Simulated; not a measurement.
# Pr2O2Br, PBE +U with spin-orbit coupling: a self-consistent calculation at fixed positions

Program: an electronic-structure code (development build), plane waves with its own PAW datasets. The cell is a known structure type with other elements put in, at an estimated volume. It was generated, and needn't be a real material.

## Input

Lengths are in Å, energies in eV and positions fractional. Keys for the starting density, mixing and convergence are left out.

```yaml
crystal:
  lattice:
    - [0.0, 4.027207, 0.0]
    - [4.027207, 0.0, 0.0]
    - [2.013603, 2.013603, -6.383046]
  atoms:
    - { symbol: Pr, position: [0.34094, 0.34094, 0.31812], spin: 2, spin_axis: [0.0, 1.0, 0.0] }
    - { symbol: Pr, position: [0.65906, 0.65906, 0.68188], spin: 2, spin_axis: [0.0, 1.0, 0.0] }
    - { symbol: O, position: [0.25, 0.75, 0.5] }
    - { symbol: O, position: [0.75, 0.25, 0.5] }
    - { symbol: Br, position: [0.0, 0.0, 0.0] }
kpoints:
  mp_grid: { grid: [5, 5, 3], shift: [0.5, 0.5, 0.0] }
magnetization:
  noncollinear: true
  spin_orbit: true
scf:
  occupations: { method: gaussian, width: 0.0179 }
hamiltonian:
  pseudopotentials: { kind: paw_fr }
  xc: pbe
  hubbard:
    sites: [{ species: Pr, l: f, u: 5.41, j: 0.92 }]
    projectors: all-electron-ortho-atomic
basis:
  ecutwfc: 420
```

## Result

- Free energy: -17810.4794 eV per cell, -3562.0959 eV per atom (its zero depends on the PAW datasets)
- Energy extrapolated to zero smearing: -17810.4786 eV per cell
- Valence electrons: 45
- k-points at the start of the run: 38
- Spin: spinor wavefunctions
- Total spin moment of the cell: about (0.0, -0.6, 0.0) μB

Electrons near each atom are the smooth valence density's integral over a sphere (radii in Å: Pr 1.40, O 0.95, Br 1.40). The spheres may overlap, only waves up to 11 Å⁻¹ are summed, and the values aren't ionic charges. The spin moments are the program's own, under a smooth weight round each atom that overlaps its neighbours', so an atom can show some of a neighbour's spin and they needn't add up to the total.

| Atom | Electrons | Spin moment (x, y, z), μB |
|---|---|---|
| Pr 1 | 10.65 | 0.00, -0.23, 0.00 |
| Pr 2 | 10.65 | 0.00, -0.23, 0.00 |
| O 3 | 5.74 | 0.00, 0.00, 0.00 |
| O 4 | 5.74 | 0.00, 0.00, 0.00 |
| Br 5 | 6.10 | 0.00, 0.00, 0.00 |

Eigenvalues of the Hubbard occupation matrices (spin and orbital together):

- Pr 1 4f: 0.01 0.01 0.01 0.01 0.01 0.01 0.01 0.01 0.01 0.02 0.02 0.50 0.99 0.99
- Pr 2 4f: 0.01 0.01 0.01 0.01 0.01 0.01 0.01 0.01 0.01 0.02 0.02 0.50 0.99 0.99

Long-wave Fourier components of the smooth valence density, as its integral over the cell times exp(-iG·r), in electrons:

| h k l | d, Å | Re | Im |
|---|---|---|---|
| 0 0 1 | 6.383 | -14.5 | 0.00 |
| 0 1 0 | 3.841 | -4.08 | 0.00 |
| 0 1 1 | 3.841 | -4.08 | 0.00 |
| 1 0 0 | 3.841 | -4.08 | 0.00 |
| 1 0 1 | 3.841 | -4.08 | 0.00 |
| 0 0 2 | 3.192 | 4.42 | 0.00 |
| 0 1 2 | 2.925 | 13.8 | 0.00 |
| 0 1 -1 | 2.925 | 13.8 | 0.00 |
| 1 0 2 | 2.925 | 13.9 | 0.00 |
| 1 0 -1 | 2.925 | 13.9 | 0.00 |
| 1 1 1 | 2.848 | 4.47 | 0.00 |
| 1 -1 0 | 2.848 | 4.47 | 0.00 |
| 1 1 0 | 2.601 | 6.49 | 0.00 |
| 1 1 2 | 2.601 | 6.49 | 0.00 |

This state isn't known to be the ground state. An open f shell has many self-consistent states, and a run often ends in a higher one.
